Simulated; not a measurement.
# Co8B2Pr2, a composed functional: a self-consistent calculation at fixed positions

Program: an electronic-structure code (development build), plane waves with its own PAW datasets. The cell matches entry 1511071 of the Crystallography Open Database, at 1.031 times its volume per atom.

## Input

Lengths are in Å, energies in eV and positions fractional. Keys for the starting density, mixing and convergence are left out.

```yaml
crystal:
  lattice:
    - [5.17056039, 0.0, 0.0]
    - [-2.58528019, 4.47783865, 0.0]
    - [0.0, 0.0, 6.95873778]
  atoms:
    - { symbol: Co, position: [0.3333, 0.6667, 0.0] }
    - { symbol: Co, position: [0.6666, 0.3333, 0.0] }
    - { symbol: B, position: [0.3333, 0.6667, 0.5] }
    - { symbol: B, position: [0.6666, 0.3333, 0.5] }
    - { symbol: Co, position: [0.5, 0.0, 0.286] }
    - { symbol: Co, position: [0.5, 0.5, 0.286] }
    - { symbol: Co, position: [0.0, 0.5, 0.286] }
    - { symbol: Co, position: [0.0, 0.5, 0.714] }
    - { symbol: Co, position: [0.5, 0.5, 0.714] }
    - { symbol: Co, position: [0.5, 0.0, 0.714] }
    - { symbol: Pr, position: [0.0, 0.0, 0.0] }
    - { symbol: Pr, position: [0.0, 0.0, 0.5] }
kpoints:
  mp_grid: { grid: [4, 4, 3], shift: [0.0, 0.0, 0.5] }
magnetization:
  spin_polarized: false
scf:
  occupations: { method: fermi_dirac }
  lower_state_search: "off"
hamiltonian:
  pseudopotentials: { kind: paw }
  xc: { exchange: { slater: 0.47, rpbe: 0.53 }, correlation: lyp }
basis:
  ecutwfc: 420
```

## Result

- Free energy: -54623.1746 eV per cell, -4551.9312 eV per atom (its zero depends on the PAW datasets)
- Energy extrapolated to zero smearing: -54622.6707 eV per cell
- Valence electrons: 168
- k-points at the start of the run: 14
- Spin: not polarised

Electrons near each atom are the smooth valence density's integral over a sphere (radii in Å: Co 1.39, B 1.15, Pr 1.40). The spheres may overlap, only waves up to 11 Å⁻¹ are summed, and the values aren't ionic charges.

| Atom | Electrons |
|---|---|
| Co 1 | 16.65 |
| Co 2 | 16.65 |
| B 3 | 2.94 |
| B 4 | 2.94 |
| Co 5 | 16.91 |
| Co 6 | 16.91 |
| Co 7 | 16.91 |
| Co 8 | 16.91 |
| Co 9 | 16.91 |
| Co 10 | 16.91 |
| Pr 11 | 10.50 |
| Pr 12 | 10.43 |

Long-wave Fourier components of the smooth valence density, as its integral over the cell times exp(-iG·r), in electrons:

| h k l | d, Å | Re | Im |
|---|---|---|---|
| 0 0 1 | 6.959 | 5.26 | 0.00 |
| 0 1 0 | 4.478 | -29.1 | 0.00 |
| 1 0 0 | 4.478 | -29.1 | -0.01 |
| 1 -1 0 | 4.478 | -29.1 | -0.01 |
| 0 1 1 | 3.766 | -5.85 | 0.00 |
| 0 1 -1 | 3.766 | -5.85 | 0.00 |
| 1 0 1 | 3.766 | -5.85 | 0.00 |
| 1 0 -1 | 3.766 | -5.85 | 0.00 |
| 1 -1 1 | 3.766 | -5.85 | 0.00 |
| 1 -1 -1 | 3.766 | -5.85 | 0.00 |
| 0 0 2 | 3.479 | -28.9 | 0.00 |
| 0 1 2 | 2.748 | 18.1 | 0.00 |
| 0 1 -2 | 2.748 | 18.1 | 0.00 |
| 1 0 2 | 2.748 | 18.1 | 0.00 |

This state isn't known to be the ground state.
